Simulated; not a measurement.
# Au2TmIn, PBE: a self-consistent calculation at fixed positions

Program: an electronic-structure code (development build), plane waves with its own PAW datasets. The cell is disordered. It was generated, and needn't be a real material.

## Input

Lengths are in Å, energies in eV and positions fractional. Keys for the starting density, mixing and convergence are left out.

```yaml
crystal:
  lattice:
    - [4.425925, -0.619271, 0.734306]
    - [0.801172, 5.136704, 0.785718]
    - [-0.798486, 0.84943, 3.63426]
  atoms:
    - { symbol: Au, position: [0.840571, 0.153353, 0.026064] }
    - { symbol: Au, position: [0.432461, 0.399551, 0.2592] }
    - { symbol: Tm, position: [0.357628, 0.837156, 0.545886] }
    - { symbol: In, position: [0.905342, 0.647391, 0.06046] }
kpoints:
  mp_grid: { grid: [4, 4, 5], shift: [0.5, 0.0, 0.5] }
magnetization:
  spin_polarized: false
scf:
  occupations: { method: fermi_dirac }
  lower_state_search: "off"
hamiltonian:
  pseudopotentials: { kind: paw }
  xc: pbe
basis:
  ecutwfc: 420
```

## Result

- Free energy: -44808.5566 eV per cell, -11202.1391 eV per atom (its zero depends on the PAW datasets)
- Energy extrapolated to zero smearing: -44808.3587 eV per cell
- Valence electrons: 74
- k-points at the start of the run: 40
- Spin: not polarised

Electrons near each atom are the smooth valence density's integral over a sphere (radii in Å: Au 1.40, Tm 1.40, In 1.40). The spheres may overlap, only waves up to 11 Å⁻¹ are summed, and the values aren't ionic charges.

| Atom | Electrons |
|---|---|
| Au 1 | 17.95 |
| Au 2 | 18.08 |
| Tm 3 | 21.00 |
| In 4 | 11.84 |

Long-wave Fourier components of the smooth valence density, as the integral over the cell of the density times exp(-iG·r), in electrons:

| h k l | d, Å | Re | Im |
|---|---|---|---|
| 0 1 0 | 4.955 | 0.19 | 2.69 |
| 1 0 0 | 4.503 | -9.24 | -2.68 |
| 0 0 1 | 3.588 | 3.98 | -13.9 |
| 0 1 1 | 3.513 | -16.4 | -4.06 |
| 1 1 0 | 3.455 | 17.4 | -1.28 |
| 1 -1 0 | 3.222 | -9.22 | 3.14 |
| 1 0 -1 | 2.952 | 20.0 | 21.0 |
| 1 -1 -1 | 2.836 | 13.1 | 16.0 |
| 1 1 1 | 2.709 | 13.3 | 12.2 |
| 1 0 1 | 2.680 | 22.0 | 27.4 |
| 0 1 -1 | 2.534 | 3.98 | -24.9 |
| 0 2 0 | 2.478 | -8.49 | 6.55 |
| 0 2 1 | 2.456 | 2.88 | -30.2 |
| 1 1 -1 | 2.315 | -12.9 | 16.2 |

This state isn't known to be the ground state. Spin polarisation was switched off, and a magnetic state may lie much lower.
